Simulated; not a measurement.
# Pt4S6Cs2, r2SCAN: a self-consistent calculation at fixed positions

Program: an electronic-structure code (development build), plane waves with its own PAW datasets. The cell is a known structure type with other elements put in, then strained and with its atoms displaced. It was generated, and needn't be a real material.

## Input

Lengths are in Å, energies in eV and positions fractional. Keys for the starting density, mixing and convergence are left out.

```yaml
crystal:
  lattice:
    - [7.144354, -0.002079, -0.001059]
    - [-3.573977, 6.263279, -0.002465]
    - [-3.573741, 2.085302, 6.545666]
  atoms:
    - { symbol: Pt, position: [0.99884, 0.505946, 0.49256] }
    - { symbol: Pt, position: [0.497968, 0.987301, 0.507003] }
    - { symbol: Pt, position: [0.997511, 0.003631, 0.500368] }
    - { symbol: S, position: [0.732217, 0.283855, 0.681633] }
    - { symbol: S, position: [0.715548, 0.781932, 0.6631] }
    - { symbol: S, position: [0.22973, 0.279645, 0.680151] }
    - { symbol: S, position: [0.264612, 0.722504, 0.314992] }
    - { symbol: S, position: [0.780918, 0.724445, 0.321582] }
    - { symbol: S, position: [0.275426, 0.23835, 0.299998] }
    - { symbol: Cs, position: [0.703019, 0.304149, 0.105875] }
    - { symbol: Cs, position: [0.294951, 0.708328, 0.894182] }
    - { symbol: Pt, position: [0.496616, 0.488788, 0.494886] }
kpoints:
  mp_grid: { grid: [3, 3, 3], shift: [0.0, 0.5, 0.0] }
magnetization:
  spin_polarized: false
scf:
  occupations: { method: fermi_dirac, width: 0.0218 }
  lower_state_search: "off"
hamiltonian:
  pseudopotentials: { kind: paw }
  xc: r2scan
basis:
  ecutwfc: 500
```

## Result

- Free energy: -66962.9607 eV per cell, -5580.2467 eV per atom (its zero depends on the PAW datasets)
- Energy extrapolated to zero smearing: -66962.9607 eV per cell
- Valence electrons: 126
- k-points at the start of the run: 14
- Spin: not polarised

Electrons near each atom are the smooth valence density's integral over a sphere (radii in Å: Pt 1.40, S 1.32, Cs 1.40). The spheres may overlap, only waves up to 11 Å⁻¹ are summed, and the values aren't ionic charges.

| Atom | Electrons |
|---|---|
| Pt 1 | 17.23 |
| Pt 2 | 17.14 |
| Pt 3 | 17.08 |
| S 4 | 5.46 |
| S 5 | 5.57 |
| S 6 | 5.46 |
| S 7 | 5.46 |
| S 8 | 5.50 |
| S 9 | 5.40 |
| Cs 10 | 6.71 |
| Cs 11 | 6.72 |
| Pt 12 | 17.29 |

Long-wave Fourier components of the smooth valence density, as its integral over the cell times exp(-iG·r), in electrons:

| h k l | d, Å | Re | Im |
|---|---|---|---|
| 0 0 1 | 6.546 | -65.9 | -1.03 |
| 0 1 0 | 5.968 | -5.94 | 0.48 |
| 1 -1 -1 | 5.918 | -4.71 | 0.13 |
| 1 0 0 | 5.915 | -4.80 | -0.33 |
| 0 1 1 | 5.278 | -1.11 | 1.22 |
| 1 -1 0 | 5.247 | -1.50 | 0.08 |
| 1 0 -1 | 5.247 | -1.16 | 0.42 |
| 0 1 -1 | 3.865 | -2.60 | -2.95 |
| 1 -1 -2 | 3.850 | -3.17 | 0.58 |
| 1 0 1 | 3.849 | -2.90 | -1.78 |
| 1 -2 -1 | 3.605 | 1.24 | -4.32 |
| 1 1 0 | 3.604 | 1.42 | 0.50 |
| 2 -1 -1 | 3.572 | 1.36 | -0.67 |
| 0 1 2 | 3.326 | -10.3 | -1.63 |

This state isn't known to be the ground state.
